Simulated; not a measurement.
# Pb4Se2O10, PBE: a self-consistent calculation at fixed positions

Program: an electronic-structure code (development build), plane waves with its own PAW datasets. The cell is a known structure type with other elements put in, at an estimated volume. It was generated, and needn't be a real material.

## Input

Lengths are in Å, energies in eV and positions fractional. Keys for the starting density, mixing and convergence are left out.

```yaml
crystal:
  lattice:
    - [0.0, 5.577341, 0.0]
    - [6.392859, -2.788671, 0.0]
    - [-2.30957, 2.788671, -6.099546]
  atoms:
    - { symbol: Pb, position: [0.293, 0.3966, 0.8174] }
    - { symbol: Pb, position: [0.2862, 0.8966, 0.3174] }
    - { symbol: Pb, position: [0.60829, 0.03743, 0.81365] }
    - { symbol: Pb, position: [0.61549, 0.53743, 0.31365] }
    - { symbol: Se, position: [0.9504, 0.7151, 0.8143] }
    - { symbol: Se, position: [0.9504, 0.2151, 0.3143] }
    - { symbol: O, position: [0.6899, 0.5059, 0.9485] }
    - { symbol: O, position: [0.8675, 0.0059, 0.4485] }
    - { symbol: O, position: [0.2527, 0.9067, 0.6845] }
    - { symbol: O, position: [0.9695, 0.4067, 0.1845] }
    - { symbol: O, position: [0.0897, 0.4762, 0.554] }
    - { symbol: O, position: [0.8325, 0.9762, 0.054] }
    - { symbol: O, position: [0.5915, 0.2369, 0.4457] }
    - { symbol: O, position: [0.1997, 0.7369, 0.9457] }
    - { symbol: O, position: [0.2958, 0.2092, 0.184] }
    - { symbol: O, position: [0.7294, 0.7092, 0.684] }
kpoints:
  mp_grid: { grid: [4, 3, 3], shift: [0.0, 0.5, 0.5] }
magnetization:
  spin_polarized: false
scf:
  occupations: { method: fermi_dirac }
  lower_state_search: "off"
hamiltonian:
  pseudopotentials: { kind: paw }
  xc: pbe
basis:
  ecutwfc: 420
```

## Result

- Free energy: -64225.3037 eV per cell, -4014.0815 eV per atom (its zero depends on the PAW datasets)
- Energy extrapolated to zero smearing: -64225.3002 eV per cell
- Valence electrons: 148
- k-points at the start of the run: 19
- Spin: not polarised

Electrons near each atom are the smooth valence density's integral over a sphere (radii in Å: Pb 1.40, Se 1.40, O 0.95). The spheres may overlap, only waves up to 11 Å⁻¹ are summed, and the values aren't ionic charges.

| Atom | Electrons |
|---|---|
| Pb 1 | 11.88 |
| Pb 2 | 11.88 |
| Pb 3 | 11.99 |
| Pb 4 | 11.99 |
| Se 5 | 16.34 |
| Se 6 | 16.34 |
| O 7 | 5.62 |
| O 8 | 5.62 |
| O 9 | 5.66 |
| O 10 | 5.66 |
| O 11 | 5.62 |
| O 12 | 5.62 |
| O 13 | 5.66 |
| O 14 | 5.66 |
| O 15 | 5.70 |
| O 16 | 5.70 |

Long-wave Fourier components of the smooth valence density, as the integral over the cell of the density times exp(-iG·r), in electrons:

| h k l | d, Å | Re | Im |
|---|---|---|---|
| 0 1 -1 | 5.312 | 21.3 | 11.6 |
| 1 -1 1 | 4.938 | 12.8 | -5.73 |
| 1 0 0 | 4.938 | 12.8 | 5.73 |
| 1 0 1 | 4.440 | 1.67 | -5.06 |
| 1 -1 0 | 4.440 | -1.67 | -5.06 |
| 0 1 1 | 3.669 | -28.2 | 4.87 |
| 1 0 -1 | 3.429 | -0.84 | 2.29 |
| 1 -1 2 | 3.429 | 0.84 | 2.29 |
| 1 1 0 | 3.385 | -0.98 | 2.18 |
| 1 -2 1 | 3.385 | 0.98 | 2.18 |
| 0 0 2 | 3.050 | -26.3 | 29.9 |
| 1 -2 2 | 2.990 | 27.3 | -30.9 |
| 1 1 -1 | 2.990 | 27.3 | 30.9 |
| 0 2 0 | 2.989 | 2.35 | 2.89 |

This state isn't known to be the ground state.
